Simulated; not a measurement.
# Pb3Th, a composed functional: a self-consistent calculation at fixed positions

Program: an electronic-structure code (development build), plane waves with its own PAW datasets. The cell is a known structure type with other elements put in, at an estimated volume, with no exact symmetry. It was generated, and needn't be a real material.

## Input

Lengths are in Å, energies in eV and positions fractional. Keys for the starting density, mixing and convergence are left out.

```yaml
crystal:
  lattice:
    - [4.95328841, -0.06185889, -0.06676668]
    - [-0.06185889, 4.82095476, -0.03800407]
    - [-0.06676668, -0.03800407, 4.84313868]
  atoms:
    - { symbol: Pb, position: [0.977714, 0.493192, 0.471716] }
    - { symbol: Pb, position: [0.435349, 0.981443, 0.505719] }
    - { symbol: Pb, position: [0.459281, 0.493826, 0.030688] }
    - { symbol: Th, position: [0.055917, 0.035971, 0.006288] }
kpoints:
  mp_grid: { grid: [4, 4, 4], shift: [0.0, 0.5, 0.0] }
magnetization:
  spin_polarized: false
scf:
  occupations: { method: fermi_dirac }
  lower_state_search: "off"
hamiltonian:
  pseudopotentials: { kind: paw }
  xc: { exchange: { b88: 0.87, pbe: 0.13 }, correlation: lyp }
basis:
  ecutwfc: 420
```

## Result

- Free energy: -49045.0851 eV per cell, -12261.2713 eV per atom (its zero depends on the PAW datasets)
- Energy extrapolated to zero smearing: -49045.0404 eV per cell
- Valence electrons: 54
- k-points at the start of the run: 32
- Spin: not polarised

Electrons near each atom are the smooth valence density's integral over a sphere (radii in Å: Pb 1.40, Th 1.40). The spheres may overlap, only waves up to 11 Å⁻¹ are summed, and the values aren't ionic charges.

| Atom | Electrons |
|---|---|
| Pb 1 | 12.17 |
| Pb 2 | 12.20 |
| Pb 3 | 12.21 |
| Th 4 | 8.64 |

Long-wave Fourier components of the smooth valence density, as its integral over the cell times exp(-iG·r), in electrons:

| h k l | d, Å | Re | Im |
|---|---|---|---|
| 1 0 0 | 4.951 | -2.58 | -8.19 |
| 0 0 1 | 4.841 | -3.29 | -3.86 |
| 0 1 0 | 4.819 | -3.53 | -1.32 |
| 1 0 -1 | 3.510 | -3.94 | -1.34 |
| 1 -1 0 | 3.498 | -3.55 | -2.15 |
| 0 1 -1 | 3.444 | -3.56 | -5.32 |
| 1 0 1 | 3.415 | -4.29 | -2.06 |
| 1 1 0 | 3.410 | -3.72 | -6.05 |
| 0 1 1 | 3.388 | -4.04 | 1.17 |
| 1 -1 -1 | 2.846 | 23.6 | 4.21 |
| 1 1 -1 | 2.829 | 22.1 | 5.29 |
| 1 -1 1 | 2.825 | 23.9 | 3.25 |
| 1 1 1 | 2.749 | 21.6 | 4.41 |
| 2 0 0 | 2.475 | 16.7 | 7.26 |

This state isn't known to be the ground state.
